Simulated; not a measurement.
# Pt4Gd4, PBE: a self-consistent calculation at fixed positions

Program: an electronic-structure code (development build), plane waves with its own PAW datasets. The cell matches entry 2310168 of the Crystallography Open Database, at 1.031 times its volume per atom.

## Input

Lengths are in Å, energies in eV and positions fractional. Keys for the starting density, mixing and convergence are left out.

```yaml
crystal:
  lattice:
    - [7.23775112, 0.0, 0.0]
    - [0.0, 4.50389371, 0.0]
    - [0.0, 0.0, 5.63138258]
  atoms:
    - { symbol: Pt, position: [0.04, 0.25, 0.653], spin: 0.6 }
    - { symbol: Pt, position: [0.46, 0.75, 0.153], spin: 0.6 }
    - { symbol: Pt, position: [0.54, 0.25, 0.847], spin: 0.6 }
    - { symbol: Pt, position: [0.96, 0.75, 0.347], spin: 0.6 }
    - { symbol: Gd, position: [0.185, 0.25, 0.144], spin: -0.1 }
    - { symbol: Gd, position: [0.315, 0.75, 0.644], spin: -0.1 }
    - { symbol: Gd, position: [0.685, 0.25, 0.356], spin: 0.1 }
    - { symbol: Gd, position: [0.815, 0.75, 0.856], spin: 0.1 }
kpoints:
  mp_grid: { grid: [3, 4, 3], shift: [0.5, 0.5, 0.5] }
magnetization:
  spin_polarized: true
scf:
  occupations: { method: fermi_dirac, width: 0.0303 }
  lower_state_search: "off"
hamiltonian:
  pseudopotentials: { kind: paw }
  xc: pbe
basis:
  ecutwfc: 420
```

## Result

- Free energy: -87430.6699 eV per cell, -10928.8337 eV per atom (its zero depends on the PAW datasets)
- Valence electrons: 144
- Spin: collinear
- Total spin moment of the cell: about -28.6 μB

Electrons near each atom are the smooth valence density's integral over a sphere (radii in Å: Pt 1.40, Gd 1.40). The spheres may overlap, only waves up to 11 Å⁻¹ are summed, and the values aren't ionic charges. The spin moments are the program's own, from other spheres that don't overlap.

| Atom | Electrons | Spin moment, μB |
|---|---|---|
| Pt 1 | 17.03 | 0.01 |
| Pt 2 | 17.03 | 0.01 |
| Pt 3 | 17.03 | 0.01 |
| Pt 4 | 17.03 | 0.01 |
| Gd 5 | 15.74 | -6.98 |
| Gd 6 | 15.74 | -6.98 |
| Gd 7 | 15.74 | -6.98 |
| Gd 8 | 15.74 | -6.98 |

Long-wave Fourier components of the smooth valence density, as its integral over the cell times exp(-iG·r), in electrons:

| h k l | d, Å | Re | Im |
|---|---|---|---|
| 1 0 1 | 4.444 | -18.2 | 0.00 |
| 1 0 -1 | 4.444 | -18.2 | 0.00 |
| 2 0 0 | 3.619 | 11.5 | 0.00 |
| 0 1 1 | 3.517 | 3.79 | 0.00 |
| 0 1 -1 | 3.517 | -3.79 | 0.00 |
| 1 1 1 | 3.163 | -18.2 | 0.00 |
| 1 1 -1 | 3.163 | -18.2 | 0.00 |
| 1 -1 1 | 3.163 | 18.2 | 0.00 |
| 1 -1 -1 | 3.163 | 18.2 | 0.00 |
| 2 0 1 | 3.044 | -6.64 | 0.00 |
| 2 0 -1 | 3.044 | 6.64 | 0.00 |
| 2 1 0 | 2.821 | -48.5 | 0.00 |
| 2 -1 0 | 2.821 | 48.5 | 0.00 |
| 0 0 2 | 2.816 | -23.6 | 0.00 |

This state isn't known to be the ground state.
